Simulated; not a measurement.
# NiCr2S4GeMn3, a composed functional: a self-consistent calculation at fixed positions

Program: an electronic-structure code (development build), plane waves with its own PAW datasets. The cell is a stack of two films. It was generated, and needn't be a real material.

## Input

Lengths are in Å, energies in eV and positions fractional. Keys for the starting density, mixing and convergence are left out.

```yaml
crystal:
  lattice:
    - [3.597488, 0.039335, -0.055541]
    - [0.78841, -5.960541, -0.06216]
    - [-0.132863, 0.072734, 8.523758]
  atoms:
    - { symbol: Ni, position: [0.028618, 0.827129, 0.095442], spin: 2.0 }
    - { symbol: Cr, position: [0.828056, 0.221519, 0.257028], spin: 3.0 }
    - { symbol: Cr, position: [0.431568, 0.997574, 0.543158], spin: 3.0 }
    - { symbol: S, position: [0.391105, 0.088913, 0.077374], spin: 0.0 }
    - { symbol: S, position: [0.651692, 0.551117, 0.103863], spin: 0.0 }
    - { symbol: S, position: [0.998144, 0.876045, 0.362301], spin: 0.0 }
    - { symbol: S, position: [0.251719, 0.349419, 0.437035], spin: 0.0 }
    - { symbol: Ge, position: [0.582508, 0.084323, 0.870836], spin: 0.0 }
    - { symbol: Mn, position: [0.085082, 0.336574, 0.724897], spin: 4.5 }
    - { symbol: Mn, position: [0.585605, 0.588395, 0.875466], spin: 4.5 }
    - { symbol: Mn, position: [0.103023, 0.829333, 0.717878], spin: 4.5 }
kpoints:
  mp_grid: { grid: [5, 3, 2], shift: [0.0, 0.0, 0.5] }
magnetization:
  spin_polarized: true
scf:
  occupations: { method: fermi_dirac }
hamiltonian:
  pseudopotentials: { kind: paw }
  xc: { exchange: r2scan, correlation: pbesol }
basis:
  ecutwfc: 500
```

## Result

- Free energy: -32290.0366 eV per cell, -2935.4579 eV per atom (its zero depends on the PAW datasets)
- Energy extrapolated to zero smearing: -32289.9544 eV per cell
- Valence electrons: 129
- k-points at the start of the run: 15
- Spin: collinear
- Total spin moment of the cell: about -1.7 μB

Electrons near each atom are the smooth valence density's integral over a sphere (radii in Å: Ni 1.38, Cr 1.40, S 1.32, Ge 1.40, Mn 1.40). The spheres may overlap, only waves up to 11 Å⁻¹ are summed, and the values aren't ionic charges. The spin moments are the program's own, from other spheres that don't overlap.

| Atom | Electrons | Spin moment, μB |
|---|---|---|
| Ni 1 | 17.82 | 0.71 |
| Cr 2 | 13.45 | -2.89 |
| Cr 3 | 13.42 | -2.97 |
| S 4 | 6.00 | 0.04 |
| S 5 | 5.78 | 0.04 |
| S 6 | 5.54 | 0.10 |
| S 7 | 5.47 | 0.09 |
| Ge 8 | 13.64 | -0.03 |
| Mn 9 | 14.13 | 3.93 |
| Mn 10 | 14.71 | -3.14 |
| Mn 11 | 14.33 | 3.51 |

Long-wave Fourier components of the smooth valence density, as its integral over the cell times exp(-iG·r), in electrons:

| h k l | d, Å | Re | Im |
|---|---|---|---|
| 0 0 1 | 8.520 | 15.6 | 16.1 |
| 0 1 0 | 5.968 | 21.2 | 2.25 |
| 0 1 -1 | 4.928 | -2.37 | 16.9 |
| 0 1 1 | 4.849 | -9.23 | 8.00 |
| 0 0 2 | 4.260 | -13.9 | -4.39 |
| 1 0 0 | 3.571 | 8.46 | -2.22 |
| 0 1 -2 | 3.496 | -4.05 | 22.8 |
| 0 1 2 | 3.439 | 20.6 | 1.54 |
| 1 0 -1 | 3.327 | -13.7 | 24.8 |
| 1 0 1 | 3.260 | 11.0 | 3.88 |
| 1 1 0 | 3.240 | 7.06 | 2.85 |
| 1 1 -1 | 3.064 | 7.67 | 23.0 |
| 1 1 1 | 2.993 | 19.0 | -8.43 |
| 0 2 0 | 2.984 | -5.54 | 9.41 |

This state isn't known to be the ground state.
